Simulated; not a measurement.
# GaFe3, PBE: a self-consistent calculation at fixed positions

Program: an electronic-structure code (development build), plane waves with its own PAW datasets. The cell is a known structure type with other elements put in, at an estimated volume, with no exact symmetry. It was generated, and needn't be a real material.

## Input

Lengths are in Å, energies in eV and positions fractional. Keys for the starting density, mixing and convergence are left out.

```yaml
crystal:
  lattice:
    - [3.759591, -0.049852, 0.009073]
    - [-0.049852, 3.711964, 0.012371]
    - [0.009073, 0.012371, 3.736799]
  atoms:
    - { symbol: Ga, position: [0.002738, 0.045609, 0.977886] }
    - { symbol: Fe, position: [0.992136, 0.508682, 0.508564], spin: 2.37, spin_axis: [0.50198, 0.00773, -0.86484] }
    - { symbol: Fe, position: [0.506446, 0.966987, 0.509038], spin: 2.37, spin_axis: [0.84285, 0.2095, 0.49569] }
    - { symbol: Fe, position: [0.531617, 0.514004, 0.968309], spin: 2.37, spin_axis: [-0.64196, -0.61722, -0.4549] }
kpoints:
  mp_grid: { grid: [5, 5, 5], shift: [0.0, 0.0, 0.5] }
magnetization:
  noncollinear: true
  spin_orbit: false
scf:
  occupations: { method: fermi_dirac, width: 0.0465 }
hamiltonian:
  pseudopotentials: { kind: paw }
  xc: pbe
basis:
  ecutwfc: 420
```

## Result

The moments were held by a constraint that the input above leaves out: spin_locking {"lock_directions": true}.

- Free energy: -17223.8924 eV per cell, -4305.9731 eV per atom (its zero depends on the PAW datasets)
- Energy extrapolated to zero smearing: -17223.8724 eV per cell
- Valence electrons: 61
- k-points at the start of the run: 125
- Spin: spinor wavefunctions
- Total spin moment of the cell: about (1.6, -0.8, -1.8) μB

Electrons near each atom are the smooth valence density's integral over a sphere (radii in Å: Ga 1.40, Fe 1.40). The spheres may overlap, only waves up to 11 Å⁻¹ are summed, and the values aren't ionic charges. The spin moments are the program's own, under a smooth weight round each atom that overlaps its neighbours', so an atom can show some of a neighbour's spin and they needn't add up to the total.

| Atom | Electrons | Spin moment (x, y, z), μB |
|---|---|---|
| Ga 1 | 12.42 | -0.01, 0.00, 0.01 |
| Fe 2 | 15.74 | 1.06, 0.01, -1.83 |
| Fe 3 | 15.75 | 1.73, 0.43, 1.01 |
| Fe 4 | 15.76 | -1.27, -1.23, -0.91 |

Long-wave Fourier components of the smooth valence density, as its integral over the cell times exp(-iG·r), in electrons:

| h k l | d, Å | Re | Im |
|---|---|---|---|
| 1 0 0 | 3.759 | -2.40 | 3.52 |
| 0 0 1 | 3.737 | -2.94 | 5.36 |
| 0 1 0 | 3.711 | -3.25 | 1.57 |
| 1 -1 0 | 2.677 | -2.09 | 2.60 |
| 1 0 1 | 2.657 | -2.20 | 0.04 |
| 1 0 -1 | 2.643 | -1.30 | 1.86 |
| 0 1 1 | 2.642 | -2.05 | -5.16 |
| 0 1 -1 | 2.624 | -2.02 | -3.25 |
| 1 1 0 | 2.606 | -2.72 | -7.17 |
| 1 -1 -1 | 2.177 | 33.7 | -2.09 |
| 1 -1 1 | 2.175 | 33.4 | 1.45 |
| 1 1 1 | 2.146 | 33.9 | -1.54 |
| 1 1 -1 | 2.129 | 31.8 | -4.84 |
| 2 0 0 | 1.879 | 29.4 | -3.11 |
